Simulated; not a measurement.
# Ga2Ca2, r2SCAN: a self-consistent calculation at fixed positions

Program: an electronic-structure code (development build), plane waves with its own PAW datasets. The cell is a known structure type with other elements put in, at an estimated volume, with no exact symmetry. It was generated, and needn't be a real material.

## Input

Lengths are in Å, energies in eV and positions fractional. Keys for the starting density, mixing and convergence are left out.

```yaml
crystal:
  lattice:
    - [4.59199191, -0.05145221, -0.04282673]
    - [2.35648352, -5.42492403, 0.01533986]
    - [0.03750333, 0.02737764, -4.07851205]
  atoms:
    - { symbol: Ga, position: [0.34336, 0.2107, 0.788777] }
    - { symbol: Ga, position: [0.522119, 0.877166, 0.239177] }
    - { symbol: Ca, position: [0.127113, 0.741008, 0.722631] }
    - { symbol: Ca, position: [0.831892, 0.298973, 0.301072] }
kpoints:
  mp_grid: { grid: [4, 4, 5], shift: [0.5, 0.5, 0.0] }
magnetization:
  spin_polarized: false
scf:
  occupations: { method: fermi_dirac }
  lower_state_search: "off"
hamiltonian:
  pseudopotentials: { kind: paw }
  xc: r2scan
basis:
  ecutwfc: 500
```

## Result

- Free energy: -11225.6757 eV per cell, -2806.4189 eV per atom (its zero depends on the PAW datasets)
- Energy extrapolated to zero smearing: -11225.6369 eV per cell
- Valence electrons: 46
- k-points at the start of the run: 40
- Spin: not polarised

Electrons near each atom are the smooth valence density's integral over a sphere (radii in Å: Ga 1.40, Ca 1.40). The spheres may overlap, only waves up to 11 Å⁻¹ are summed, and the values aren't ionic charges.

| Atom | Electrons |
|---|---|
| Ga 1 | 12.06 |
| Ga 2 | 12.02 |
| Ca 3 | 8.42 |
| Ca 4 | 8.44 |

Long-wave Fourier components of the smooth valence density, as its integral over the cell times exp(-iG·r), in electrons:

| h k l | d, Å | Re | Im |
|---|---|---|---|
| 0 1 0 | 5.398 | 8.17 | -2.78 |
| 1 1 0 | 4.259 | -9.07 | -2.75 |
| 1 0 0 | 4.191 | -8.02 | -6.32 |
| 0 0 1 | 4.078 | -0.07 | -0.03 |
| 0 1 -1 | 3.276 | -2.76 | 2.19 |
| 0 1 1 | 3.232 | 6.08 | -4.21 |
| 1 1 1 | 2.963 | -20.5 | 0.04 |
| 1 0 1 | 2.956 | 13.7 | 2.75 |
| 1 1 -1 | 2.928 | 11.7 | 1.85 |
| 1 0 -1 | 2.890 | -20.0 | -7.75 |
| 1 2 0 | 2.864 | -9.56 | 1.16 |
| 1 -1 0 | 2.801 | -8.55 | -1.92 |
| 0 2 0 | 2.699 | -16.6 | 6.91 |
| 1 2 1 | 2.344 | -17.7 | 3.84 |

This state isn't known to be the ground state.
